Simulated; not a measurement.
# Mg8Pb8La4, r2SCAN: a self-consistent calculation at fixed positions

Program: an electronic-structure code (development build), plane waves with its own PAW datasets. The cell is a crystal's, with a point defect. It was generated, and needn't be a real material.

## Input

Lengths are in Å, energies in eV and positions fractional. Keys for the starting density, mixing and convergence are left out.

```yaml
crystal:
  lattice:
    - [6.943759, 4.200947, -0.025819]
    - [-4.289046, 7.812777, -0.143945]
    - [0.037965, -0.114804, 7.571386]
  atoms:
    - { symbol: Mg, position: [0.173962, 0.249462, 0.656469] }
    - { symbol: Mg, position: [0.171865, 0.755877, 0.634541] }
    - { symbol: Mg, position: [0.657184, 0.003427, 0.626788] }
    - { symbol: Pb, position: [0.645063, 0.487834, 0.624368] }
    - { symbol: Mg, position: [0.341244, 0.49969, 0.384184] }
    - { symbol: Mg, position: [0.339604, 0.009673, 0.358594] }
    - { symbol: Mg, position: [0.831219, 0.270005, 0.361965] }
    - { symbol: Mg, position: [0.828163, 0.744564, 0.374136] }
    - { symbol: Pb, position: [0.320872, 0.492577, 0.754208] }
    - { symbol: Mg, position: [0.324167, 9.5e-05, 0.736313] }
    - { symbol: Pb, position: [0.823089, 0.277293, 0.741781] }
    - { symbol: Pb, position: [0.834134, 0.779879, 0.751486] }
    - { symbol: Pb, position: [0.159476, 0.266543, 0.24279] }
    - { symbol: Pb, position: [0.146093, 0.748847, 0.251129] }
    - { symbol: Pb, position: [0.652867, 0.007242, 0.246761] }
    - { symbol: Pb, position: [0.699901, 0.502025, 0.265222] }
    - { symbol: La, position: [0.01326, 0.01454, 0.989125] }
    - { symbol: La, position: [0.99964, 0.51845, 0.988734] }
    - { symbol: La, position: [0.506646, 0.2193, 0.016166] }
    - { symbol: La, position: [0.489217, 0.734334, 0.990273] }
kpoints:
  mp_grid: { grid: [3, 2, 3], shift: [0.5, 0.0, 0.5] }
magnetization:
  spin_polarized: false
scf:
  occupations: { method: fermi_dirac, width: 0.0514 }
  lower_state_search: "off"
hamiltonian:
  pseudopotentials: { kind: paw }
  xc: r2scan
basis:
  ecutwfc: 500
```

## Result

- Free energy: -135837.7622 eV per cell, -6791.8881 eV per atom (its zero depends on the PAW datasets)
- Energy extrapolated to zero smearing: -135837.7192 eV per cell
- Valence electrons: 236
- k-points at the start of the run: 10
- Spin: not polarised

Electrons near each atom are the smooth valence density's integral over a sphere (radii in Å: Mg 1.40, Pb 1.40, La 1.40). The spheres may overlap, only waves up to 11 Å⁻¹ are summed, and the values aren't ionic charges.

| Atom | Electrons |
|---|---|
| Mg 1 | 9.03 |
| Mg 2 | 8.99 |
| Mg 3 | 9.01 |
| Pb 4 | 12.33 |
| Mg 5 | 8.95 |
| Mg 6 | 8.97 |
| Mg 7 | 9.15 |
| Mg 8 | 9.07 |
| Pb 9 | 12.41 |
| Mg 10 | 9.15 |
| Pb 11 | 12.43 |
| Pb 12 | 12.33 |
| Pb 13 | 12.32 |
| Pb 14 | 12.31 |
| Pb 15 | 12.38 |
| Pb 16 | 12.46 |
| La 17 | 8.20 |
| La 18 | 8.24 |
| La 19 | 8.24 |
| La 20 | 8.16 |

Long-wave Fourier components of the smooth valence density, as its integral over the cell times exp(-iG·r), in electrons:

| h k l | d, Å | Re | Im |
|---|---|---|---|
| 0 1 0 | 8.902 | -8.18 | -2.35 |
| 1 0 0 | 8.108 | 0.47 | 5.05 |
| 0 0 1 | 7.568 | -17.0 | 0.57 |
| 1 1 0 | 6.123 | -0.86 | 1.47 |
| 1 -1 0 | 5.873 | -2.26 | -4.71 |
| 0 1 -1 | 5.858 | 5.26 | 2.98 |
| 0 1 1 | 5.678 | 4.38 | -2.93 |
| 1 0 -1 | 5.548 | 3.58 | -3.41 |
| 1 0 1 | 5.518 | 5.60 | -5.33 |
| 1 1 -1 | 4.822 | -1.03 | -5.30 |
| 1 1 1 | 4.701 | -5.14 | 8.68 |
| 1 -1 1 | 4.678 | -5.49 | 10.8 |
| 1 -1 -1 | 4.602 | 2.78 | -2.83 |
| 0 2 0 | 4.451 | 1.73 | 4.79 |

This state isn't known to be the ground state.
